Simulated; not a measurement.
# AuYbSn, a composed functional +U: a self-consistent calculation at fixed positions

Program: an electronic-structure code (development build), plane waves with its own PAW datasets. The cell is a known structure type with other elements put in, at an estimated volume. It was generated, and needn't be a real material.

## Input

Lengths are in Å, energies in eV and positions fractional. Keys for the starting density, mixing and convergence are left out.

```yaml
crystal:
  lattice:
    - [0.0, 3.238615, 3.238615]
    - [3.238615, 0.0, 3.238615]
    - [3.238615, 3.238615, 0.0]
  atoms:
    - { symbol: Au, position: [0.25, 0.25, 0.25] }
    - { symbol: Yb, position: [0.5, 0.5, 0.5] }
    - { symbol: Sn, position: [0.0, 0.0, 0.0] }
kpoints:
  mp_grid: { grid: [5, 5, 5], shift: [0.0, 0.0, 0.0] }
magnetization:
  spin_polarized: false
scf:
  occupations: { method: fermi_dirac, width: 0.0273 }
hamiltonian:
  pseudopotentials: { kind: paw }
  xc: { exchange: r2scan, correlation: pbe }
  hubbard:
    projectors: all-electron-ortho-atomic
    sites: [{ species: Au, l: d, u_eff: 5.15 }]
basis:
  ecutwfc: 500
```

## Result

- Free energy: -33004.5942 eV per cell, -11001.5314 eV per atom (its zero depends on the PAW datasets)
- Energy extrapolated to zero smearing: -33004.5854 eV per cell
- Valence electrons: 57
- k-points at the start of the run: 10
- Spin: not polarised

Electrons near each atom are the smooth valence density's integral over a sphere (radii in Å: Au 1.40, Yb 1.40, Sn 1.40). The spheres may overlap, only waves up to 11 Å⁻¹ are summed, and the values aren't ionic charges.

| Atom | Electrons |
|---|---|
| Au 1 | 18.23 |
| Yb 2 | 22.13 |
| Sn 3 | 12.39 |

Eigenvalues of the Hubbard occupation matrices (for one spin):

- Au 1 5d: 0.96 0.96 0.96 0.97 0.97

Long-wave Fourier components of the smooth valence density, as the integral over the cell of the density times exp(-iG·r), in electrons:

| h k l | d, Å | Re | Im |
|---|---|---|---|
| 0 0 1 | 3.740 | -8.73 | -13.9 |
| 0 1 0 | 3.740 | -8.73 | -13.9 |
| 1 0 0 | 3.740 | -8.73 | -13.9 |
| 1 1 1 | 3.740 | -8.73 | 13.9 |
| 0 1 1 | 3.239 | 13.3 | 0.00 |
| 1 0 1 | 3.239 | 13.3 | 0.00 |
| 1 1 0 | 3.239 | 13.3 | 0.00 |
| 0 1 -1 | 2.290 | 28.4 | 0.00 |
| 1 0 -1 | 2.290 | 28.4 | 0.00 |
| 1 1 2 | 2.290 | 28.4 | 0.00 |
| 1 2 1 | 2.290 | 28.4 | 0.00 |
| 1 -1 0 | 2.290 | 28.4 | 0.00 |
| 2 1 1 | 2.290 | 28.4 | 0.00 |
| 0 1 2 | 1.953 | -6.59 | 6.69 |

This state isn't known to be the ground state.
